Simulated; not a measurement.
# Na3K2, PBE: a self-consistent calculation at fixed positions

Program: an electronic-structure code (development build), plane waves with its own PAW datasets. The system is an isolated atom, molecule or cluster in a periodic box.

## Input

Lengths are in Å, energies in eV and positions fractional. Keys for the starting density, mixing and convergence are left out.

```yaml
crystal:
  lattice:
    - [15.221776, 0.0, 0.0]
    - [0.0, 15.221776, 0.0]
    - [0.0, 0.0, 15.221776]
  atoms:
    - { symbol: Na, position: [0.5, 0.5, 0.5] }
    - { symbol: K, position: [0.651043457, 0.636917246, 0.5] }
    - { symbol: K, position: [0.329947673, 0.465599371, 0.625232365] }
    - { symbol: Na, position: [0.48099113, 0.328682125, 0.625232365] }
    - { symbol: Na, position: [0.48099113, 0.671317875, 0.625232365] }
kpoints:
  mp_grid: { grid: [1, 1, 1], shift: [0.0, 0.0, 0.0] }
magnetization:
  spin_polarized: false
scf:
  occupations: { method: gaussian, width: 0.0521 }
  lower_state_search: "off"
hamiltonian:
  pseudopotentials: { kind: paw }
  xc: pbe
basis:
  ecutwfc: 420
```

## Result

- Free energy: -7531.4327 eV per cell, -1506.2865 eV per atom (its zero depends on the PAW datasets)
- Energy extrapolated to zero smearing: -7531.4180 eV per cell
- Valence electrons: 45
- k-points at the start of the run: 1
- Spin: not polarised

Electrons near each atom are the smooth valence density's integral over a sphere (radii in Å: Na 1.40, K 1.40). The spheres may overlap, only waves up to 11 Å⁻¹ are summed, and the values aren't ionic charges.

| Atom | Electrons |
|---|---|
| Na 1 | 8.27 |
| K 2 | 7.82 |
| K 3 | 7.82 |
| Na 4 | 8.25 |
| Na 5 | 8.25 |

Long-wave Fourier components of the smooth valence density, as its integral over the cell times exp(-iG·r), in electrons:

| h k l | d, Å | Re | Im |
|---|---|---|---|
| 0 0 1 | 15.222 | -36.1 | 18.7 |
| 0 1 0 | 15.222 | -31.3 | 4.65 |
| 1 0 0 | 15.222 | -35.8 | -2.70 |
| 0 1 1 | 10.763 | 27.0 | -16.7 |
| 0 1 -1 | 10.763 | 24.5 | 6.62 |
| 1 0 1 | 10.763 | 35.4 | -15.2 |
| 1 0 -1 | 10.763 | 22.1 | 15.0 |
| 1 1 0 | 10.763 | 17.5 | 0.79 |
| 1 -1 0 | 10.763 | 30.8 | 6.49 |
| 1 1 1 | 8.788 | -20.3 | 9.15 |
| 1 1 -1 | 8.788 | -7.94 | -5.61 |
| 1 -1 1 | 8.788 | -31.2 | 5.35 |
| 1 -1 -1 | 8.788 | -21.1 | -13.8 |
| 0 0 2 | 7.611 | 16.3 | -24.7 |

This state isn't known to be the ground state.
